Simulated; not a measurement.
# Zn6Ge3La2, revPBE with spin-orbit coupling: a self-consistent calculation at fixed positions

Program: an electronic-structure code (development build), plane waves with its own PAW datasets. The cell matches entry 1533546 of the Crystallography Open Database, at 1.006 times its volume per atom.

## Input

Lengths are in Å, energies in eV and positions fractional. Keys for the starting density, mixing and convergence are left out.

```yaml
crystal:
  lattice:
    - [7.723207, 0.0, 0.0]
    - [-3.861603, 6.688496, 0.0]
    - [0.0, 0.0, 4.157355]
  atoms:
    - { symbol: Zn, position: [0.188, 0.0, 0.0] }
    - { symbol: Zn, position: [0.812, 0.812, 0.0] }
    - { symbol: Zn, position: [0.0, 0.188, 0.0] }
    - { symbol: Ge, position: [0.3775, 0.0, 0.5] }
    - { symbol: Ge, position: [0.6225, 0.6225, 0.5] }
    - { symbol: Ge, position: [0.0, 0.3775, 0.5] }
    - { symbol: La, position: [0.3333, 0.6667, 0.0] }
    - { symbol: La, position: [0.6667, 0.3333, 0.0] }
    - { symbol: Zn, position: [0.7089, 0.0, 0.5] }
    - { symbol: Zn, position: [0.2911, 0.2911, 0.5] }
    - { symbol: Zn, position: [0.0, 0.7089, 0.5] }
kpoints:
  mp_grid: { grid: [3, 3, 4], shift: [0.0, 0.0, 0.0] }
magnetization:
  noncollinear: true
  spin_orbit: true
scf:
  occupations: { method: fermi_dirac }
hamiltonian:
  pseudopotentials: { kind: paw_fr }
  xc: revpbe
basis:
  ecutwfc: 420
```

## Result

- Free energy: -45364.5702 eV per cell, -4124.0518 eV per atom (its zero depends on the PAW datasets)
- Energy extrapolated to zero smearing: -45364.5416 eV per cell
- Valence electrons: 136
- k-points at the start of the run: 12
- Spin: spinor wavefunctions, with every site's spin moment under 0.01 μB

Electrons near each atom are the smooth valence density's integral over a sphere (radii in Å: Zn 1.40, Ge 1.40, La 1.40). The spheres may overlap, only waves up to 11 Å⁻¹ are summed, and the values aren't ionic charges.

| Atom | Electrons |
|---|---|
| Zn 1 | 11.44 |
| Zn 2 | 11.44 |
| Zn 3 | 11.44 |
| Ge 4 | 13.18 |
| Ge 5 | 13.18 |
| Ge 6 | 13.18 |
| La 7 | 8.22 |
| La 8 | 8.22 |
| Zn 9 | 11.21 |
| Zn 10 | 11.21 |
| Zn 11 | 11.21 |

Long-wave Fourier components of the smooth valence density, as its integral over the cell times exp(-iG·r), in electrons:

| h k l | d, Å | Re | Im |
|---|---|---|---|
| 0 1 0 | 6.689 | 10.5 | 0.00 |
| 1 0 0 | 6.689 | 10.5 | 0.00 |
| 1 -1 0 | 6.689 | 10.5 | 0.00 |
| 0 0 1 | 4.157 | -21.5 | 0.00 |
| 1 1 0 | 3.862 | -16.7 | -14.2 |
| 1 -2 0 | 3.862 | -16.7 | -14.2 |
| 2 -1 0 | 3.862 | -16.7 | 14.2 |
| 0 1 1 | 3.531 | 11.2 | 0.00 |
| 0 1 -1 | 3.531 | 11.2 | 0.00 |
| 1 0 1 | 3.531 | 11.2 | 0.00 |
| 1 0 -1 | 3.531 | 11.2 | 0.00 |
| 1 -1 1 | 3.531 | 11.2 | 0.00 |
| 1 -1 -1 | 3.531 | 11.2 | 0.00 |
| 0 2 0 | 3.344 | -4.14 | 0.00 |

This state isn't known to be the ground state.
